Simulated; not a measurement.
# Fe3O6, r2SCAN +U: a self-consistent calculation at fixed positions

Program: an electronic-structure code (development build), plane waves with its own PAW datasets. The cell is a crystal's, with a point defect. It was generated, and needn't be a real material.

## Input

Lengths are in Å, energies in eV and positions fractional. Keys for the starting density, mixing and convergence are left out.

```yaml
crystal:
  lattice:
    - [2.549897, -4.600648, -0.004983]
    - [3.198944, 4.508906, 0.084517]
    - [0.10896, -2.869453, 4.24037]
  atoms:
    - { symbol: Fe, position: [0.119275, 0.300244, 0.097986] }
    - { symbol: Fe, position: [0.628948, 0.803012, 0.593984] }
    - { symbol: O, position: [0.254968, 0.022185, 0.028989] }
    - { symbol: O, position: [0.016284, 0.977035, 0.681228] }
    - { symbol: O, position: [0.705824, 0.97754, 0.26612] }
    - { symbol: O, position: [0.218236, 0.48384, 0.485926] }
    - { symbol: O, position: [0.824272, 0.519768, 0.242752] }
    - { symbol: O, position: [0.489169, 0.453058, 0.761881] }
    - { symbol: Fe, position: [0.298343, 0.164488, 0.47245] }
kpoints:
  mp_grid: { grid: [4, 4, 4], shift: [0.5, 0.0, 0.5] }
magnetization:
  spin_polarized: false
scf:
  occupations: { method: fermi_dirac, width: 0.0136 }
  lower_state_search: "off"
hamiltonian:
  pseudopotentials: { kind: paw }
  xc: r2scan
  hubbard:
    projectors: all-electron-ortho-atomic
    sites: [{ species: Fe, l: d, u_eff: 3.4 }]
total_charge: 1
basis:
  ecutwfc: 500
```

## Result

- Free energy: -16852.3648 eV per cell, -1872.4850 eV per atom (its zero depends on the PAW datasets)
- Energy extrapolated to zero smearing: -16852.3607 eV per cell
- Valence electrons: 83
- k-points at the start of the run: 32
- Spin: not polarised

Electrons near each atom are the smooth valence density's integral over a sphere (radii in Å: Fe 1.40, O 0.95). The spheres may overlap, only waves up to 11 Å⁻¹ are summed, and the values aren't ionic charges.

| Atom | Electrons |
|---|---|
| Fe 1 | 15.94 |
| Fe 2 | 15.30 |
| O 3 | 5.46 |
| O 4 | 5.69 |
| O 5 | 5.35 |
| O 6 | 5.43 |
| O 7 | 5.38 |
| O 8 | 5.46 |
| Fe 9 | 16.73 |

Eigenvalues of the Hubbard occupation matrices (for one spin):

- Fe 1 3d: 0.28 0.41 0.49 0.92 0.96
- Fe 2 3d: 0.16 0.21 0.84 0.94 0.96
- Fe 9 3d: 0.40 0.45 0.56 0.69 0.99

Long-wave Fourier components of the smooth valence density, as its integral over the cell times exp(-iG·r), in electrons:

| h k l | d, Å | Re | Im |
|---|---|---|---|
| 0 1 0 | 4.790 | 7.10 | -12.3 |
| 1 0 0 | 4.377 | -1.60 | -13.4 |
| 0 0 1 | 4.264 | -15.1 | -4.35 |
| 1 -1 1 | 4.225 | -8.86 | 9.55 |
| 1 0 1 | 3.893 | 11.6 | -13.8 |
| 1 -1 0 | 3.799 | 26.6 | 11.1 |
| 0 1 -1 | 3.739 | 6.95 | -12.1 |
| 1 1 0 | 2.860 | -28.0 | -10.4 |
| 0 1 1 | 2.821 | -17.1 | -5.97 |
| 1 -2 1 | 2.740 | -20.1 | 10.1 |
| 2 -1 1 | 2.627 | 15.7 | 0.27 |
| 1 0 -1 | 2.596 | 15.4 | 6.46 |
| 1 -1 2 | 2.558 | 21.2 | -7.61 |
| 1 1 1 | 2.476 | 6.81 | 6.47 |

This state isn't known to be the ground state.
